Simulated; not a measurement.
# VOCl4, PBE +U: a self-consistent calculation at fixed positions

Program: an electronic-structure code (development build), plane waves with its own PAW datasets. The cell is a known structure type with other elements put in, then strained and with its atoms displaced. It was generated, and needn't be a real material.

## Input

Lengths are in Å, energies in eV and positions fractional. Keys for the starting density, mixing and convergence are left out.

```yaml
crystal:
  lattice:
    - [-0.000473, 0.004751, 4.001313]
    - [4.279088, -4.260501, 1.995113]
    - [4.242328, 4.223268, -1.996116]
  atoms:
    - { symbol: V, position: [0.005026, 0.012269, 0.995745], spin: 0.07 }
    - { symbol: O, position: [0.56352, 0.9938, 0.998382], spin: 0.6 }
    - { symbol: Cl, position: [0.362499, 0.8008, 0.297183], spin: 0.6 }
    - { symbol: Cl, position: [0.135844, 0.666915, 0.820798], spin: 0.6 }
    - { symbol: Cl, position: [0.791977, 0.210354, 0.642532], spin: 0.6 }
    - { symbol: Cl, position: [0.021449, 0.307123, 0.184024], spin: 0.6 }
kpoints:
  mp_grid: { grid: [5, 3, 3], shift: [0.0, 0.0, 0.0] }
magnetization:
  spin_polarized: true
scf:
  occupations: { method: tetrahedron }
hamiltonian:
  pseudopotentials: { kind: paw }
  xc: pbe
  hubbard:
    projectors: all-electron-ortho-atomic
    sites: [{ species: V, l: d, u_eff: 5.53 }]
basis:
  ecutwfc: 420
```

## Result

- Free energy: -7794.8298 eV per cell, -1299.1383 eV per atom (its zero depends on the PAW datasets)
- Valence electrons: 47
- k-points at the start of the run: 23
- Spin: collinear
- Total spin moment of the cell: about 1.0 μB

Electrons near each atom are the smooth valence density's integral over a sphere (radii in Å: V 1.40, O 0.95, Cl 1.28). The spheres may overlap, only waves up to 11 Å⁻¹ are summed, and the values aren't ionic charges. The spin moments are the program's own, from other spheres that don't overlap.

| Atom | Electrons | Spin moment, μB |
|---|---|---|
| V 1 | 12.71 | -0.85 |
| O 2 | 5.50 | 0.61 |
| Cl 3 | 6.11 | 0.32 |
| Cl 4 | 6.07 | 0.34 |
| Cl 5 | 6.06 | 0.30 |
| Cl 6 | 6.21 | 0.16 |

Eigenvalues of the Hubbard occupation matrices (spin up; spin down):

- V 1 3d: 0.11 0.12 0.15 0.27 0.35; 0.22 0.35 0.47 0.49 0.74

Long-wave Fourier components of the smooth valence density, as its integral over the cell times exp(-iG·r), in electrons:

| h k l | d, Å | Re | Im |
|---|---|---|---|
| 0 1 0 | 6.040 | 15.0 | -1.21 |
| 0 0 1 | 5.988 | 16.2 | -0.71 |
| 0 1 1 | 4.261 | 12.1 | 0.18 |
| 0 1 -1 | 4.244 | 11.8 | 1.94 |
| 1 0 0 | 3.623 | 10.1 | -1.30 |
| 1 0 -1 | 3.622 | 11.7 | -3.98 |
| 1 1 0 | 3.622 | 10.4 | -2.75 |
| 1 1 -1 | 3.616 | 11.5 | -2.50 |
| 0 2 0 | 3.020 | 2.06 | -1.24 |
| 0 0 2 | 2.994 | 4.29 | -0.87 |
| 1 -1 -1 | 2.765 | 1.66 | 3.11 |
| 1 -1 0 | 2.763 | -5.12 | 7.10 |
| 1 2 0 | 2.762 | 2.23 | -0.61 |
| 1 2 -1 | 2.757 | -5.28 | 5.12 |

This state isn't known to be the ground state.
